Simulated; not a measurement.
# Se4Nb2Na2, r2SCAN with spin-orbit coupling: a self-consistent calculation at fixed positions

Program: an electronic-structure code (development build), plane waves with its own PAW datasets. The cell is a known structure type with other elements put in, at an estimated volume. It was generated, and needn't be a real material.

## Input

Lengths are in Å, energies in eV and positions fractional. Keys for the starting density, mixing and convergence are left out.

```yaml
crystal:
  lattice:
    - [1.752209, 3.034914, 0.0]
    - [-1.752209, 3.034914, 0.0]
    - [0.0, 0.0, 15.117099]
  atoms:
    - { symbol: Se, position: [0.3333, 0.3334, 0.142] }
    - { symbol: Se, position: [0.6666, 0.6667, 0.642] }
    - { symbol: Se, position: [0.3333, 0.3334, 0.358] }
    - { symbol: Se, position: [0.6667, 0.6667, 0.858] }
    - { symbol: Nb, position: [0.0, 0.0, 0.25] }
    - { symbol: Nb, position: [0.0, 0.0, 0.75] }
    - { symbol: Na, position: [0.0, 0.0, 0.0] }
    - { symbol: Na, position: [0.0, 0.0, 0.5] }
kpoints:
  mp_grid: { grid: [6, 6, 2], shift: [0.0, 0.0, 0.5] }
magnetization:
  noncollinear: true
  spin_orbit: true
scf:
  occupations: { method: cold, width: 0.2397 }
hamiltonian:
  pseudopotentials: { kind: paw_fr }
  xc: r2scan
basis:
  ecutwfc: 500
```

## Result

- Free energy: -34002.4547 eV per cell, -4250.3068 eV per atom (its zero depends on the PAW datasets)
- Energy extrapolated to zero smearing: -34002.4547 eV per cell
- Valence electrons: 108
- k-points at the start of the run: 21
- Spin: spinor wavefunctions, with every site's spin moment under 0.01 μB

Electrons near each atom are the smooth valence density's integral over a sphere (radii in Å: Se 1.40, Nb 1.40, Na 1.40). The spheres may overlap, only waves up to 11 Å⁻¹ are summed, and the values aren't ionic charges.

| Atom | Electrons |
|---|---|
| Se 1 | 15.28 |
| Se 2 | 15.28 |
| Se 3 | 15.28 |
| Se 4 | 15.28 |
| Nb 5 | 11.41 |
| Nb 6 | 11.41 |
| Na 7 | 8.25 |
| Na 8 | 8.25 |

Long-wave Fourier components of the smooth valence density, as the integral over the cell of the density times exp(-iG·r), in electrons:

| h k l | d, Å | Re | Im |
|---|---|---|---|
| 0 0 2 | 7.559 | -19.1 | 0.00 |
| 0 0 4 | 3.779 | -14.2 | 0.00 |
| 0 1 0 | 3.035 | 5.05 | 0.01 |
| 1 0 0 | 3.035 | 5.05 | 0.00 |
| 1 1 0 | 3.035 | 5.05 | 0.00 |
| 0 1 1 | 2.975 | -29.3 | 0.01 |
| 0 1 -1 | 2.975 | 29.3 | -0.01 |
| 1 0 1 | 2.975 | -29.3 | 0.00 |
| 1 0 -1 | 2.975 | 29.3 | 0.01 |
| 1 1 1 | 2.975 | 29.3 | 0.00 |
| 1 1 -1 | 2.975 | -29.3 | 0.01 |
| 0 1 2 | 2.816 | 4.87 | 0.00 |
| 0 1 -2 | 2.816 | 4.87 | 0.00 |
| 1 0 2 | 2.816 | 4.87 | 0.01 |

This state isn't known to be the ground state.
